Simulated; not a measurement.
# V2F6K2, PBE: a self-consistent calculation at fixed positions

Program: an electronic-structure code (development build), plane waves with its own PAW datasets. The cell is strained, with displaced atoms. It was generated, and needn't be a real material.

## Input

Lengths are in Å, energies in eV and positions fractional. Keys for the starting density, mixing and convergence are left out.

```yaml
crystal:
  lattice:
    - [4.180036, 0.042357, -4.221429]
    - [0.011776, 4.239279, -0.030582]
    - [4.087459, -0.018806, 4.128852]
  atoms:
    - { symbol: V, position: [0.003573, 0.486617, 0.492599] }
    - { symbol: V, position: [0.49952, 0.501366, 0.995139] }
    - { symbol: F, position: [0.248718, 0.495927, 0.244516] }
    - { symbol: F, position: [0.740671, 0.50828, 0.737141] }
    - { symbol: F, position: [0.253853, 0.496872, 0.749915] }
    - { symbol: F, position: [0.739388, 0.478361, 0.259674] }
    - { symbol: F, position: [0.019175, 0.999972, 0.49395] }
    - { symbol: F, position: [0.518312, 0.997903, 0.014425] }
    - { symbol: K, position: [0.986277, 0.00926, 0.995022] }
    - { symbol: K, position: [0.487231, 0.005821, 0.494112] }
kpoints:
  mp_grid: { grid: [3, 4, 3], shift: [0.5, 0.5, 0.0] }
magnetization:
  spin_polarized: false
scf:
  occupations: { method: fermi_dirac }
  lower_state_search: "off"
hamiltonian:
  pseudopotentials: { kind: paw }
  xc: pbe
basis:
  ecutwfc: 420
```

## Result

- Free energy: -13757.2103 eV per cell, -1375.7210 eV per atom (its zero depends on the PAW datasets)
- Energy extrapolated to zero smearing: -13756.9718 eV per cell
- Valence electrons: 86
- k-points at the start of the run: 18
- Spin: not polarised

Electrons near each atom are the smooth valence density's integral over a sphere (radii in Å: V 1.40, F 0.96, K 1.40). The spheres may overlap, only waves up to 11 Å⁻¹ are summed, and the values aren't ionic charges.

| Atom | Electrons |
|---|---|
| V 1 | 12.24 |
| V 2 | 12.26 |
| F 3 | 6.72 |
| F 4 | 6.71 |
| F 5 | 6.72 |
| F 6 | 6.72 |
| F 7 | 6.71 |
| F 8 | 6.71 |
| K 9 | 7.82 |
| K 10 | 7.83 |

Long-wave Fourier components of the smooth valence density, as its integral over the cell times exp(-iG·r), in electrons:

| h k l | d, Å | Re | Im |
|---|---|---|---|
| 1 0 0 | 5.940 | -0.96 | -0.29 |
| 0 0 1 | 5.809 | -0.74 | -1.09 |
| 0 1 0 | 4.239 | -19.7 | -2.10 |
| 1 0 -1 | 4.174 | -19.6 | 1.80 |
| 1 0 1 | 4.133 | -19.5 | 1.47 |
| 1 1 0 | 3.474 | 1.05 | -0.70 |
| 0 1 -1 | 3.434 | 1.72 | 1.51 |
| 1 -1 0 | 3.428 | 0.62 | 1.31 |
| 0 1 1 | 3.414 | -0.59 | 0.12 |
| 1 1 -1 | 2.996 | 15.7 | 2.60 |
| 2 0 0 | 2.970 | 15.4 | -2.42 |
| 1 1 1 | 2.967 | 15.7 | 3.42 |
| 1 -1 -1 | 2.953 | 15.5 | 0.44 |
| 1 -1 1 | 2.951 | 15.5 | 5.21 |

This state isn't known to be the ground state.
